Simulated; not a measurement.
# Sr2InHO6, PBEsol: a self-consistent calculation at fixed positions

Program: an electronic-structure code (development build), plane waves with its own PAW datasets. The cell is a known structure type with other elements put in, at an estimated volume. It was generated, and needn't be a real material.

## Input

Lengths are in Å, energies in eV and positions fractional. Keys for the starting density, mixing and convergence are left out.

```yaml
crystal:
  lattice:
    - [-2.848612, 2.842107, 4.013482]
    - [2.835996, -2.842107, 4.013482]
    - [2.848612, 2.842107, -4.013482]
  atoms:
    - { symbol: Sr, position: [0.249, 0.751, 0.502] }
    - { symbol: Sr, position: [0.751, 0.249, 0.498] }
    - { symbol: In, position: [0.0, 0.0, 0.0] }
    - { symbol: H, position: [0.5, 0.5, 0.0] }
    - { symbol: O, position: [0.251, 0.288, 0.037] }
    - { symbol: O, position: [0.749, 0.712, 0.963] }
    - { symbol: O, position: [0.2023, 0.2323, 0.502] }
    - { symbol: O, position: [0.2697, 0.7677, 0.97] }
    - { symbol: O, position: [0.7977, 0.7677, 0.498] }
    - { symbol: O, position: [0.7303, 0.2323, 0.03] }
kpoints:
  mp_grid: { grid: [4, 4, 5], shift: [0.5, 0.0, 0.0] }
magnetization:
  spin_polarized: false
scf:
  occupations: { method: gaussian, width: 0.0316 }
  lower_state_search: "off"
hamiltonian:
  pseudopotentials: { kind: paw }
  xc: pbesol
basis:
  ecutwfc: 420
```

## Result

- Free energy: -15884.6519 eV per cell, -1588.4652 eV per atom (its zero depends on the PAW datasets)
- Energy extrapolated to zero smearing: -15884.6492 eV per cell
- Valence electrons: 70
- k-points at the start of the run: 40
- Spin: not polarised

Electrons near each atom are the smooth valence density's integral over a sphere (radii in Å: Sr 1.40, In 1.40, H 0.66, O 0.95). The spheres may overlap, only waves up to 11 Å⁻¹ are summed, and the values aren't ionic charges.

| Atom | Electrons |
|---|---|
| Sr 1 | 8.02 |
| Sr 2 | 8.02 |
| In 3 | 12.31 |
| H 4 | 0.29 |
| O 5 | 5.47 |
| O 6 | 5.47 |
| O 7 | 5.47 |
| O 8 | 5.47 |
| O 9 | 5.47 |
| O 10 | 5.47 |

Long-wave Fourier components of the smooth valence density, as its integral over the cell times exp(-iG·r), in electrons:

| h k l | d, Å | Re | Im |
|---|---|---|---|
| 1 0 -1 | 4.643 | 4.71 | 0.00 |
| 0 1 -1 | 4.639 | 11.1 | 0.00 |
| 1 0 0 | 4.639 | 11.1 | 0.00 |
| 0 1 0 | 4.636 | 9.12 | 0.00 |
| 0 0 1 | 4.019 | 7.19 | 0.00 |
| 1 -1 0 | 4.019 | 7.20 | 0.00 |
| 1 1 -1 | 4.013 | 5.81 | 0.00 |
| 1 -1 -1 | 2.842 | 7.00 | 0.00 |
| 1 -1 1 | 2.842 | 7.88 | 0.00 |
| 1 1 -2 | 2.842 | 7.05 | 0.00 |
| 2 0 -1 | 2.842 | 7.04 | 0.00 |
| 0 2 -1 | 2.838 | 8.37 | 0.00 |
| 1 1 0 | 2.838 | 8.36 | 0.00 |
| 1 0 -2 | 2.425 | 8.18 | 0.00 |

This state isn't known to be the ground state.
